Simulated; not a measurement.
# Al4I2La4, Hartree-Fock: a self-consistent calculation at fixed positions

Program: an electronic-structure code (development build), plane waves with its own PAW datasets. The cell matches entry 1535086 of the Crystallography Open Database, at 1.046 times its volume per atom.

## Input

Lengths are in Å, energies in eV and positions fractional. Keys for the starting density, mixing and convergence are left out.

```yaml
crystal:
  lattice:
    - [4.437538, 0.0, 0.0]
    - [-2.218769, 3.843021, 0.0]
    - [0.0, 0.0, 17.869723]
  atoms:
    - { symbol: Al, position: [0.6667, 0.3333, 0.006] }
    - { symbol: Al, position: [0.3334, 0.6667, 0.506] }
    - { symbol: Al, position: [0.6667, 0.3333, 0.494] }
    - { symbol: Al, position: [0.3333, 0.6666, 0.994] }
    - { symbol: I, position: [0.3333, 0.6667, 0.25] }
    - { symbol: I, position: [0.6666, 0.3333, 0.75] }
    - { symbol: La, position: [0.0, 0.0, 0.11982] }
    - { symbol: La, position: [0.0, 0.0, 0.61982] }
    - { symbol: La, position: [0.0, 0.0, 0.38018] }
    - { symbol: La, position: [0.0, 0.0, 0.88018] }
kpoints:
  mp_grid: { grid: [3, 3, 1], shift: [0, 0, 0] }
magnetization:
  spin_polarized: false
scf:
  occupations: { method: fermi_dirac, width: 0.0424 }
hamiltonian:
  pseudopotentials: { kind: paw }
  xc: hf
basis:
  ecutwfc: 420
```

## Result

The hybrid ran on the mesh above. Its free energy and density were then corrected to a 5×5×1 mesh, by adding the change that a PBE run showed between the two meshes.

- Free energy: -41731.1095 eV per cell, -4173.1109 eV per atom (its zero depends on the PAW datasets)
- Valence electrons: 90
- k-points at the start of the run: 5
- Spin: not polarised

Electrons near each atom are the smooth valence density's integral over a sphere (radii in Å: Al 1.40, I 1.40, La 1.40). The spheres may overlap, only waves up to 11 Å⁻¹ are summed, and the values aren't ionic charges.

| Atom | Electrons |
|---|---|
| Al 1 | 2.22 |
| Al 2 | 2.22 |
| Al 3 | 2.22 |
| Al 4 | 2.22 |
| I 5 | 15.18 |
| I 6 | 15.18 |
| La 7 | 8.01 |
| La 8 | 8.01 |
| La 9 | 8.01 |
| La 10 | 8.01 |

Long-wave Fourier components of the smooth valence density, as its integral over the cell times exp(-iG·r), in electrons:

| h k l | d, Å | Re | Im |
|---|---|---|---|
| 0 0 2 | 8.935 | -18.6 | 0.00 |
| 0 0 4 | 4.467 | 6.13 | 0.00 |
| 0 1 0 | 3.843 | 7.37 | 0.00 |
| 1 0 0 | 3.843 | 7.36 | 0.00 |
| 1 -1 0 | 3.843 | 7.35 | 0.00 |
| 0 1 1 | 3.757 | 20.5 | 0.00 |
| 0 1 -1 | 3.757 | -20.5 | 0.00 |
| 1 0 1 | 3.757 | -20.4 | -0.01 |
| 1 0 -1 | 3.757 | 20.4 | 0.01 |
| 1 -1 1 | 3.757 | 20.4 | 0.01 |
| 1 -1 -1 | 3.757 | -20.4 | -0.01 |
| 0 1 2 | 3.530 | 10.9 | 0.00 |
| 0 1 -2 | 3.530 | 10.9 | 0.00 |
| 1 0 2 | 3.530 | 10.9 | 0.00 |

This state isn't known to be the ground state.
